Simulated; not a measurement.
# Mg4N8Cl8, PBE: a self-consistent calculation at fixed positions

Program: an electronic-structure code (development build), plane waves with its own PAW datasets. The cell is disordered. It was generated, and needn't be a real material.

## Input

Lengths are in Å, energies in eV and positions fractional. Keys for the starting density, mixing and convergence are left out.

```yaml
crystal:
  lattice:
    - [6.083689, -0.797836, -0.708559]
    - [-0.754981, 7.914211, 0.289566]
    - [-0.241662, 0.507216, 6.564097]
  atoms:
    - { symbol: Mg, position: [0.211061, 0.144346, 0.973783] }
    - { symbol: Mg, position: [0.512937, 0.381483, 0.676618] }
    - { symbol: Mg, position: [0.233411, 0.780753, 0.181518] }
    - { symbol: Mg, position: [0.995664, 0.392263, 0.203383] }
    - { symbol: "N", position: [0.847132, 0.753975, 0.571455] }
    - { symbol: "N", position: [0.72276, 0.207494, 0.482242] }
    - { symbol: "N", position: [0.876064, 0.278996, 0.829401] }
    - { symbol: "N", position: [0.06242, 0.216856, 0.588194] }
    - { symbol: "N", position: [0.883855, 0.936634, 0.778082] }
    - { symbol: "N", position: [0.596588, 0.625047, 0.361074] }
    - { symbol: "N", position: [0.930155, 0.68096, 0.879908] }
    - { symbol: "N", position: [0.440867, 0.335465, 0.259733] }
    - { symbol: Cl, position: [0.950469, 0.496429, 0.574532] }
    - { symbol: Cl, position: [0.629818, 0.549744, 0.045423] }
    - { symbol: Cl, position: [0.232329, 0.550448, 0.888847] }
    - { symbol: Cl, position: [0.400386, 0.7067, 0.584137] }
    - { symbol: Cl, position: [0.658344, 0.123402, 0.06911] }
    - { symbol: Cl, position: [0.845715, 0.884511, 0.243274] }
    - { symbol: Cl, position: [0.313237, 0.085861, 0.462748] }
    - { symbol: Cl, position: [0.550768, 0.844088, 0.909239] }
kpoints:
  mp_grid: { grid: [3, 3, 3], shift: [0.0, 0.5, 0.5] }
magnetization:
  spin_polarized: false
scf:
  occupations: { method: gaussian, width: 0.0493 }
  lower_state_search: "off"
hamiltonian:
  pseudopotentials: { kind: paw }
  xc: pbe
basis:
  ecutwfc: 420
```

## Result

- Free energy: -19371.2040 eV per cell, -968.5602 eV per atom (its zero depends on the PAW datasets)
- Energy extrapolated to zero smearing: -19371.1949 eV per cell
- Valence electrons: 136
- k-points at the start of the run: 14
- Spin: not polarised

Electrons near each atom are the smooth valence density's integral over a sphere (radii in Å: Mg 1.40, N 1.02, Cl 1.28). The spheres may overlap, only waves up to 11 Å⁻¹ are summed, and the values aren't ionic charges.

| Atom | Electrons |
|---|---|
| Mg 1 | 8.67 |
| Mg 2 | 8.60 |
| Mg 3 | 8.64 |
| Mg 4 | 8.64 |
| N 5 | 4.22 |
| N 6 | 4.19 |
| N 7 | 4.32 |
| N 8 | 4.27 |
| N 9 | 4.21 |
| N 10 | 4.28 |
| N 11 | 4.32 |
| N 12 | 4.30 |
| Cl 13 | 6.15 |
| Cl 14 | 6.18 |
| Cl 15 | 6.27 |
| Cl 16 | 6.19 |
| Cl 17 | 6.17 |
| Cl 18 | 6.15 |
| Cl 19 | 6.08 |
| Cl 20 | 6.23 |

Long-wave Fourier components of the smooth valence density, as its integral over the cell times exp(-iG·r), in electrons:

| h k l | d, Å | Re | Im |
|---|---|---|---|
| 0 1 0 | 7.722 | -10.1 | -2.37 |
| 0 0 1 | 6.480 | 6.32 | 1.50 |
| 1 0 0 | 5.958 | 1.54 | 2.19 |
| 1 -1 0 | 5.290 | 3.24 | 0.70 |
| 0 1 1 | 5.181 | 6.78 | -0.27 |
| 0 1 -1 | 4.772 | 2.22 | 5.72 |
| 1 0 -1 | 4.724 | 5.92 | -4.40 |
| 1 -1 -1 | 4.516 | -0.09 | -2.33 |
| 1 1 0 | 4.298 | 0.18 | -4.64 |
| 1 0 1 | 4.112 | -0.99 | -4.79 |
| 0 2 0 | 3.861 | -13.5 | 0.88 |
| 1 -1 1 | 3.778 | -4.36 | 11.9 |
| 1 1 -1 | 3.674 | 0.62 | -0.24 |
| 1 -2 0 | 3.607 | 9.03 | -0.01 |

This state isn't known to be the ground state.
